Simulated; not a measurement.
# NdF3O3, r2SCAN: a self-consistent calculation at fixed positions

Program: an electronic-structure code (development build), plane waves with its own PAW datasets. The system is an isolated atom, molecule or cluster in a periodic box.

## Input

Lengths are in Å, energies in eV and positions fractional. Keys for the starting density, mixing and convergence are left out.

```yaml
crystal:
  lattice:
    - [13.157499, 0.0, 0.0]
    - [0.0, 12.490977, 0.0]
    - [0.0, 0.0, 12.834576]
  atoms:
    - { symbol: Nd, position: [0.501086798, 0.498785543, 0.4989037] }
    - { symbol: F, position: [0.509265673, 0.403172225, 0.335526108] }
    - { symbol: F, position: [0.672708669, 0.482006205, 0.524059545] }
    - { symbol: F, position: [0.479218921, 0.592391043, 0.664473892] }
    - { symbol: O, position: [0.327291331, 0.514533375, 0.479760672] }
    - { symbol: O, position: [0.474569477, 0.344755676, 0.586344064] }
    - { symbol: O, position: [0.519345685, 0.655244324, 0.4185252] }
kpoints:
  mp_grid: { grid: [1, 1, 1], shift: [0.0, 0.0, 0.0] }
magnetization:
  spin_polarized: false
scf:
  occupations: { method: fermi_dirac, width: 0.0375 }
  lower_state_search: standard
hamiltonian:
  pseudopotentials: { kind: paw }
  xc: r2scan
basis:
  ecutwfc: 500
```

## Result

- Free energy: -11463.7939 eV per cell, -1637.6848 eV per atom (its zero depends on the PAW datasets)
- Energy extrapolated to zero smearing: -11463.7356 eV per cell
- Valence electrons: 53
- k-points at the start of the run: 1
- Spin: not polarised

Electrons near each atom are the smooth valence density's integral over a sphere (radii in Å: Nd 1.40, F 0.96, O 0.95). The spheres may overlap, only waves up to 11 Å⁻¹ are summed, and the values aren't ionic charges.

| Atom | Electrons |
|---|---|
| Nd 1 | 11.37 |
| F 2 | 6.51 |
| F 3 | 6.54 |
| F 4 | 6.50 |
| O 5 | 5.18 |
| O 6 | 5.21 |
| O 7 | 5.23 |

Long-wave Fourier components of the smooth valence density, as its integral over the cell times exp(-iG·r), in electrons:

| h k l | d, Å | Re | Im |
|---|---|---|---|
| 1 0 0 | 13.158 | -44.6 | 0.33 |
| 0 0 1 | 12.835 | -43.0 | 0.38 |
| 0 1 0 | 12.491 | -43.9 | -0.51 |
| 1 0 1 | 9.188 | 35.4 | -0.76 |
| 1 0 -1 | 9.188 | 34.6 | -0.46 |
| 1 1 0 | 9.059 | 36.4 | -0.13 |
| 1 -1 0 | 9.059 | 35.3 | -0.87 |
| 0 1 1 | 8.951 | 34.4 | -0.06 |
| 0 1 -1 | 8.951 | 37.8 | 0.74 |
| 1 1 1 | 7.401 | -26.9 | 0.88 |
| 1 1 -1 | 7.401 | -30.8 | 0.16 |
| 1 -1 1 | 7.401 | -29.7 | 0.93 |
| 1 -1 -1 | 7.401 | -26.5 | 0.89 |
| 2 0 0 | 6.579 | 28.2 | 0.33 |

This state isn't known to be the ground state.
